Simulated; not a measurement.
# Mg4Zn8, r2SCAN: a self-consistent calculation at fixed positions

Program: an electronic-structure code (development build), plane waves with its own PAW datasets. The cell is strained, with displaced atoms. It was generated, and needn't be a real material.

## Input

Lengths are in Å, energies in eV and positions fractional. Keys for the starting density, mixing and convergence are left out.

```yaml
crystal:
  lattice:
    - [2.49641, 4.333419, 0.008616]
    - [-2.55132, 4.365121, 0.022412]
    - [-0.022716, 0.029497, 8.236511]
  atoms:
    - { symbol: Mg, position: [0.338003, 0.359616, 0.07778] }
    - { symbol: Mg, position: [0.64967, 0.671175, 0.562173] }
    - { symbol: Mg, position: [0.303459, 0.33832, 0.459471] }
    - { symbol: Mg, position: [0.678806, 0.658031, 0.95977] }
    - { symbol: Zn, position: [0.950069, 0.975102, 0.039247] }
    - { symbol: Zn, position: [0.988303, 0.016686, 0.504986] }
    - { symbol: Zn, position: [0.272018, 0.867747, 0.256859] }
    - { symbol: Zn, position: [0.179123, 0.158019, 0.747255] }
    - { symbol: Zn, position: [0.842069, 0.314412, 0.268412] }
    - { symbol: Zn, position: [0.663685, 0.166243, 0.772058] }
    - { symbol: Zn, position: [0.833377, 0.862766, 0.271265] }
    - { symbol: Zn, position: [0.172227, 0.670866, 0.734725] }
kpoints:
  mp_grid: { grid: [4, 4, 3], shift: [0.0, 0.0, 0.0] }
magnetization:
  spin_polarized: false
scf:
  occupations: { method: fermi_dirac, width: 0.049 }
  lower_state_search: "off"
hamiltonian:
  pseudopotentials: { kind: paw }
  xc: r2scan
basis:
  ecutwfc: 500
```

## Result

- Free energy: -34310.3309 eV per cell, -2859.1942 eV per atom (its zero depends on the PAW datasets)
- Energy extrapolated to zero smearing: -34310.3211 eV per cell
- Valence electrons: 136
- k-points at the start of the run: 26
- Spin: not polarised

Electrons near each atom are the smooth valence density's integral over a sphere (radii in Å: Mg 1.40, Zn 1.40). The spheres may overlap, only waves up to 11 Å⁻¹ are summed, and the values aren't ionic charges.

| Atom | Electrons |
|---|---|
| Mg 1 | 8.98 |
| Mg 2 | 8.96 |
| Mg 3 | 9.03 |
| Mg 4 | 8.93 |
| Zn 5 | 11.80 |
| Zn 6 | 11.77 |
| Zn 7 | 11.82 |
| Zn 8 | 11.54 |
| Zn 9 | 11.75 |
| Zn 10 | 11.55 |
| Zn 11 | 11.90 |
| Zn 12 | 11.55 |

Long-wave Fourier components of the smooth valence density, as its integral over the cell times exp(-iG·r), in electrons:

| h k l | d, Å | Re | Im |
|---|---|---|---|
| 0 0 1 | 8.236 | -3.75 | -3.24 |
| 0 1 0 | 4.390 | 16.9 | -1.15 |
| 1 1 0 | 4.349 | 17.0 | 5.92 |
| 1 0 0 | 4.342 | 16.9 | 0.95 |
| 0 0 2 | 4.118 | -14.8 | -3.64 |
| 0 1 1 | 3.887 | 3.85 | -3.08 |
| 0 1 -1 | 3.861 | -6.03 | 6.02 |
| 1 1 1 | 3.857 | -3.68 | 0.76 |
| 1 0 -1 | 3.843 | -10.3 | 11.8 |
| 1 0 1 | 3.839 | 3.86 | -1.96 |
| 1 1 -1 | 3.834 | 4.10 | 10.8 |
| 0 1 2 | 3.016 | -5.04 | 4.45 |
| 1 1 2 | 3.001 | -4.53 | -2.19 |
| 0 1 -2 | 2.991 | -11.5 | 2.67 |

This state isn't known to be the ground state.
